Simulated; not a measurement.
# Rh2P4, a composed functional: a self-consistent calculation at fixed positions

Program: an electronic-structure code (development build), plane waves with its own PAW datasets. The cell is a known structure type with other elements put in, at an estimated volume. It was generated, and needn't be a real material.

## Input

Lengths are in Å, energies in eV and positions fractional. Keys for the starting density, mixing and convergence are left out.

```yaml
crystal:
  lattice:
    - [3.200567, 2.823775, 0.0]
    - [3.200567, -2.823775, 0.0]
    - [2.79964, 0.0, -4.924258]
  atoms:
    - { symbol: Rh, position: [0.5, 0.0, 0.0] }
    - { symbol: Rh, position: [0.0, 0.5, 0.5] }
    - { symbol: P, position: [0.3148, 0.0842, 0.6639] }
    - { symbol: P, position: [0.9158, 0.6852, 0.8361] }
    - { symbol: P, position: [0.6852, 0.9158, 0.3361] }
    - { symbol: P, position: [0.0842, 0.3148, 0.1639] }
kpoints:
  mp_grid: { grid: [5, 5, 4], shift: [0.0, 0.0, 0.0] }
magnetization:
  spin_polarized: false
scf:
  occupations: { method: tetrahedron }
  lower_state_search: "off"
hamiltonian:
  pseudopotentials: { kind: paw }
  xc: { exchange: { rpw86: 0.74, b88: 0.26 }, correlation: pbesol }
basis:
  ecutwfc: 420
```

## Result

- Free energy: -15971.8995 eV per cell, -2661.9832 eV per atom (its zero depends on the PAW datasets)
- Valence electrons: 54
- k-points at the start of the run: 33
- Spin: not polarised

Electrons near each atom are the smooth valence density's integral over a sphere (radii in Å: Rh 1.40, P 1.39). The spheres may overlap, only waves up to 11 Å⁻¹ are summed, and the values aren't ionic charges.

| Atom | Electrons |
|---|---|
| Rh 1 | 16.90 |
| Rh 2 | 16.90 |
| P 3 | 5.24 |
| P 4 | 5.24 |
| P 5 | 5.24 |
| P 6 | 5.24 |

Long-wave Fourier components of the smooth valence density, as the integral over the cell of the density times exp(-iG·r), in electrons:

| h k l | d, Å | Re | Im |
|---|---|---|---|
| 0 1 0 | 3.964 | 2.55 | 0.00 |
| 1 0 0 | 3.964 | 2.55 | 0.00 |
| 0 1 1 | 3.812 | 19.9 | 0.00 |
| 1 0 1 | 3.812 | -19.9 | 0.00 |
| 1 -1 0 | 2.824 | -19.5 | 0.00 |
| 1 1 0 | 2.782 | -25.0 | 0.00 |
| 0 1 -1 | 2.663 | 18.6 | 0.00 |
| 1 0 -1 | 2.663 | -18.6 | 0.00 |
| 1 1 2 | 2.583 | -19.4 | 0.00 |
| 0 1 2 | 2.528 | -3.36 | 0.00 |
| 1 0 2 | 2.528 | -3.36 | 0.00 |
| 0 0 2 | 2.462 | 15.7 | 0.00 |
| 1 -1 1 | 2.450 | 3.46 | 0.00 |
| 1 -1 -1 | 2.450 | -3.46 | 0.00 |

This state isn't known to be the ground state.
